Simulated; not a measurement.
# K4O6Se2, r2SCAN: a self-consistent calculation at fixed positions

Program: an electronic-structure code (development build), plane waves with its own PAW datasets. The cell is a known structure type with other elements put in, at an estimated volume. It was generated, and needn't be a real material.

## Input

Lengths are in Å, energies in eV and positions fractional. Keys for the starting density, mixing and convergence are left out.

```yaml
crystal:
  lattice:
    - [3.03982, 5.265119, 0.0]
    - [-3.03982, 5.265119, 0.0]
    - [0.0, 0.0, 6.844557]
  atoms:
    - { symbol: K, position: [0.0, 0.0, 0.0] }
    - { symbol: O, position: [0.269, 0.1126, 0.2595] }
    - { symbol: O, position: [0.6184, 0.269, 0.2595] }
    - { symbol: O, position: [0.1126, 0.6184, 0.2595] }
    - { symbol: O, position: [0.731, 0.8874, 0.7405] }
    - { symbol: O, position: [0.3816, 0.731, 0.7405] }
    - { symbol: O, position: [0.8874, 0.3816, 0.7405] }
    - { symbol: K, position: [0.3333, 0.3334, 0.6246] }
    - { symbol: K, position: [0.6667, 0.6666, 0.3754] }
    - { symbol: Se, position: [0.3333, 0.3334, 0.14428] }
    - { symbol: Se, position: [0.6667, 0.6666, 0.85572] }
    - { symbol: K, position: [0.0, 0.0, 0.5] }
kpoints:
  mp_grid: { grid: [4, 4, 3], shift: [0.0, 0.0, 0.0] }
magnetization:
  spin_polarized: false
scf:
  occupations: { method: fermi_dirac }
  lower_state_search: "off"
hamiltonian:
  pseudopotentials: { kind: paw }
  xc: r2scan
basis:
  ecutwfc: 500
```

## Result

- Free energy: -20540.8937 eV per cell, -1711.7411 eV per atom (its zero depends on the PAW datasets)
- Energy extrapolated to zero smearing: -20540.8937 eV per cell
- Valence electrons: 104
- k-points at the start of the run: 26
- Spin: not polarised

Electrons near each atom are the smooth valence density's integral over a sphere (radii in Å: K 1.40, O 0.95, Se 1.40). The spheres may overlap, only waves up to 11 Å⁻¹ are summed, and the values aren't ionic charges.

| Atom | Electrons |
|---|---|
| K 1 | 7.90 |
| O 2 | 5.70 |
| O 3 | 5.70 |
| O 4 | 5.70 |
| O 5 | 5.70 |
| O 6 | 5.70 |
| O 7 | 5.70 |
| K 8 | 7.86 |
| K 9 | 7.86 |
| Se 10 | 16.28 |
| Se 11 | 16.28 |
| K 12 | 7.90 |

Long-wave Fourier components of the smooth valence density, as the integral over the cell of the density times exp(-iG·r), in electrons:

| h k l | d, Å | Re | Im |
|---|---|---|---|
| 0 0 1 | 6.845 | 4.73 | 0.00 |
| 0 1 0 | 5.265 | -7.46 | 0.00 |
| 1 0 0 | 5.265 | -7.44 | 0.00 |
| 1 1 0 | 5.265 | -7.44 | 0.00 |
| 0 1 1 | 4.173 | -22.5 | 0.00 |
| 0 1 -1 | 4.173 | 16.3 | 0.00 |
| 1 0 1 | 4.173 | -22.5 | 0.00 |
| 1 0 -1 | 4.173 | 16.3 | 0.00 |
| 1 1 1 | 4.173 | 16.3 | 0.00 |
| 1 1 -1 | 4.173 | -22.5 | 0.00 |
| 0 0 2 | 3.422 | -23.1 | 0.00 |
| 1 -1 0 | 3.040 | 32.5 | 0.00 |
| 1 2 0 | 3.040 | 32.5 | 0.00 |
| 2 1 0 | 3.040 | 32.5 | 0.00 |

This state isn't known to be the ground state.
